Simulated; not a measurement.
# SbAuK2Se4, PBE: a self-consistent calculation at fixed positions

Program: an electronic-structure code (development build), plane waves with its own PAW datasets. The cell is a known structure type with other elements put in, then strained and with its atoms displaced. It was generated, and needn't be a real material.

## Input

Lengths are in Å, energies in eV and positions fractional. Keys for the starting density, mixing and convergence are left out.

```yaml
crystal:
  lattice:
    - [-3.985769, 4.058368, 3.457729]
    - [3.99721, -4.042787, 3.452923]
    - [3.978038, 4.035056, -3.439641]
  atoms:
    - { symbol: Sb, position: [0.532676, 0.520021, 0.000722] }
    - { symbol: Au, position: [0.972448, 0.99245, 0.978637] }
    - { symbol: K, position: [0.494565, 0.981589, 0.470834] }
    - { symbol: K, position: [0.984886, 0.501001, 0.530926] }
    - { symbol: Se, position: [0.555054, 0.573435, 0.631781] }
    - { symbol: Se, position: [0.431328, 0.072772, 0.962781] }
    - { symbol: Se, position: [0.894027, 0.883435, 0.334614] }
    - { symbol: Se, position: [0.099443, 0.460279, 0.015632] }
kpoints:
  mp_grid: { grid: [4, 4, 3], shift: [0.0, 0.5, 0.0] }
magnetization:
  spin_polarized: false
scf:
  occupations: { method: fermi_dirac }
  lower_state_search: "off"
hamiltonian:
  pseudopotentials: { kind: paw }
  xc: pbe
basis:
  ecutwfc: 420
```

## Result

- Free energy: -44589.2001 eV per cell, -5573.6500 eV per atom (its zero depends on the PAW datasets)
- Energy extrapolated to zero smearing: -44589.1807 eV per cell
- Valence electrons: 116
- k-points at the start of the run: 24
- Spin: not polarised

Electrons near each atom are the smooth valence density's integral over a sphere (radii in Å: Sb 1.40, Au 1.40, K 1.40, Se 1.40). The spheres may overlap, only waves up to 11 Å⁻¹ are summed, and the values aren't ionic charges.

| Atom | Electrons |
|---|---|
| Sb 1 | 13.12 |
| Au 2 | 17.74 |
| K 3 | 7.86 |
| K 4 | 7.85 |
| Se 5 | 14.98 |
| Se 6 | 14.90 |
| Se 7 | 15.12 |
| Se 8 | 14.90 |

Long-wave Fourier components of the smooth valence density, as its integral over the cell times exp(-iG·r), in electrons:

| h k l | d, Å | Re | Im |
|---|---|---|---|
| 1 -1 0 | 5.686 | 24.3 | 1.50 |
| 0 0 1 | 5.675 | 25.6 | 2.37 |
| 1 0 0 | 5.267 | 0.47 | 4.99 |
| 0 1 -1 | 5.244 | 1.31 | -2.60 |
| 0 1 0 | 5.231 | 0.93 | 9.06 |
| 1 0 -1 | 5.214 | 2.25 | 1.72 |
| 1 -1 1 | 4.047 | 7.54 | -0.27 |
| 1 -1 -1 | 3.988 | 4.60 | 1.51 |
| 1 1 -1 | 3.455 | -12.5 | 1.29 |
| 1 0 1 | 3.204 | 8.19 | -28.8 |
| 2 -1 0 | 3.204 | 3.42 | 36.3 |
| 1 -2 1 | 3.197 | 6.83 | -25.0 |
| 0 1 -2 | 3.190 | -1.95 | -40.4 |
| 0 1 1 | 3.181 | 8.48 | -25.4 |

This state isn't known to be the ground state.
